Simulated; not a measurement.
# TeO2Co2, ωPBEh: a self-consistent calculation at fixed positions

Program: an electronic-structure code (development build), plane waves with its own PAW datasets. The cell is a known structure type with other elements put in, at an estimated volume. It was generated, and needn't be a real material.

## Input

Lengths are in Å, energies in eV and positions fractional. Keys for the starting density, mixing and convergence are left out.

```yaml
crystal:
  lattice:
    - [0.0, 3.502409, 0.0]
    - [3.502409, 0.0, 0.0]
    - [1.751205, 1.751205, -5.536952]
  atoms:
    - { symbol: Te, position: [0.0, 0.0, 0.0] }
    - { symbol: O, position: [0.25, 0.75, 0.5] }
    - { symbol: O, position: [0.75, 0.25, 0.5] }
    - { symbol: Co, position: [0.33894, 0.33894, 0.32212] }
    - { symbol: Co, position: [0.66106, 0.66106, 0.67788] }
kpoints:
  mp_grid: { grid: [4, 4, 2], shift: [0, 0, 0] }
magnetization:
  spin_polarized: false
scf:
  occupations: { method: fermi_dirac }
hamiltonian:
  pseudopotentials: { kind: paw }
  xc: wpbeh
basis:
  ecutwfc: 420
```

## Result

The hybrid ran on the mesh above. Its free energy and density were then corrected to a 5×5×3 mesh, by adding the change that a PBE run showed between the two meshes.

- Free energy: -18358.7737 eV per cell, -3671.7547 eV per atom (its zero depends on the PAW datasets)
- Valence electrons: 62
- k-points at the start of the run: 14
- Spin: not polarised

Electrons near each atom are the smooth valence density's integral over a sphere (radii in Å: Te 1.40, O 0.95, Co 1.39). The spheres may overlap, only waves up to 11 Å⁻¹ are summed, and the values aren't ionic charges.

| Atom | Electrons |
|---|---|
| Te 1 | 13.91 |
| O 2 | 5.65 |
| O 3 | 5.65 |
| Co 4 | 16.73 |
| Co 5 | 16.73 |

Long-wave Fourier components of the smooth valence density, as its integral over the cell times exp(-iG·r), in electrons:

| h k l | d, Å | Re | Im |
|---|---|---|---|
| 0 0 1 | 5.537 | -11.2 | 0.00 |
| 0 1 0 | 3.339 | -3.80 | 0.00 |
| 0 1 1 | 3.339 | -3.77 | 0.00 |
| 1 0 0 | 3.339 | -3.80 | 0.00 |
| 1 0 1 | 3.339 | -3.77 | 0.00 |
| 0 0 2 | 2.768 | 2.39 | 0.00 |
| 0 1 2 | 2.541 | 30.6 | 0.00 |
| 0 1 -1 | 2.541 | 30.5 | 0.00 |
| 1 0 2 | 2.541 | 30.6 | 0.00 |
| 1 0 -1 | 2.541 | 30.5 | 0.00 |
| 1 1 1 | 2.477 | 22.7 | 0.00 |
| 1 -1 0 | 2.477 | 22.5 | 0.00 |
| 1 1 2 | 2.261 | 4.59 | 0.00 |
| 1 -1 1 | 2.261 | 4.70 | 0.00 |

This state isn't known to be the ground state.
